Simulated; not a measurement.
# BaGaHSn, PBE: a self-consistent calculation at fixed positions

Program: an electronic-structure code (development build), plane waves with its own PAW datasets. The cell is strained, with displaced atoms. It was generated, and needn't be a real material.

## Input

Lengths are in Å, energies in eV and positions fractional. Keys for the starting density, mixing and convergence are left out.

```yaml
crystal:
  lattice:
    - [4.450787, 0.003534, 0.017704]
    - [-2.222333, 3.86373, -0.022006]
    - [0.020573, -0.017652, 5.240148]
  atoms:
    - { symbol: Ba, position: [0.000416, 0.006646, 0.019411] }
    - { symbol: Ga, position: [0.628704, 0.302912, 0.541312] }
    - { symbol: H, position: [0.672018, 0.346709, 0.896989] }
    - { symbol: Sn, position: [0.339482, 0.624504, 0.469445] }
kpoints:
  mp_grid: { grid: [5, 5, 4], shift: [0.0, 0.5, 0.0] }
magnetization:
  spin_polarized: false
scf:
  occupations: { method: fermi_dirac }
  lower_state_search: "off"
hamiltonian:
  pseudopotentials: { kind: paw }
  xc: pbe
basis:
  ecutwfc: 420
```

## Result

- Free energy: -15774.1400 eV per cell, -3943.5350 eV per atom (its zero depends on the PAW datasets)
- Energy extrapolated to zero smearing: -15774.1381 eV per cell
- Valence electrons: 38
- k-points at the start of the run: 51
- Spin: not polarised

Electrons near each atom are the smooth valence density's integral over a sphere (radii in Å: Ba 1.40, Ga 1.40, H 0.66, Sn 1.40). The spheres may overlap, only waves up to 11 Å⁻¹ are summed, and the values aren't ionic charges.

| Atom | Electrons |
|---|---|
| Ba 1 | 7.40 |
| Ga 2 | 12.20 |
| H 3 | 0.64 |
| Sn 4 | 12.49 |

Long-wave Fourier components of the smooth valence density, as its integral over the cell times exp(-iG·r), in electrons:

| h k l | d, Å | Re | Im |
|---|---|---|---|
| 0 0 1 | 5.240 | -14.8 | 0.43 |
| 0 1 0 | 3.865 | -5.91 | -3.59 |
| 1 0 0 | 3.860 | -7.78 | -0.26 |
| 1 -1 0 | 3.854 | -2.31 | 0.04 |
| 0 1 -1 | 3.121 | 8.33 | 2.29 |
| 1 -1 1 | 3.120 | 13.4 | -1.91 |
| 1 0 1 | 3.113 | 10.4 | -0.36 |
| 1 0 -1 | 3.103 | 17.4 | 2.47 |
| 0 1 1 | 3.101 | 15.8 | 1.69 |
| 1 -1 -1 | 3.090 | 5.08 | 0.86 |
| 0 0 2 | 2.620 | 16.5 | -1.45 |
| 1 1 0 | 2.232 | 14.7 | 4.34 |
| 1 -2 0 | 2.228 | 14.5 | -4.07 |
| 2 -1 0 | 2.225 | 14.8 | 0.18 |

This state isn't known to be the ground state.
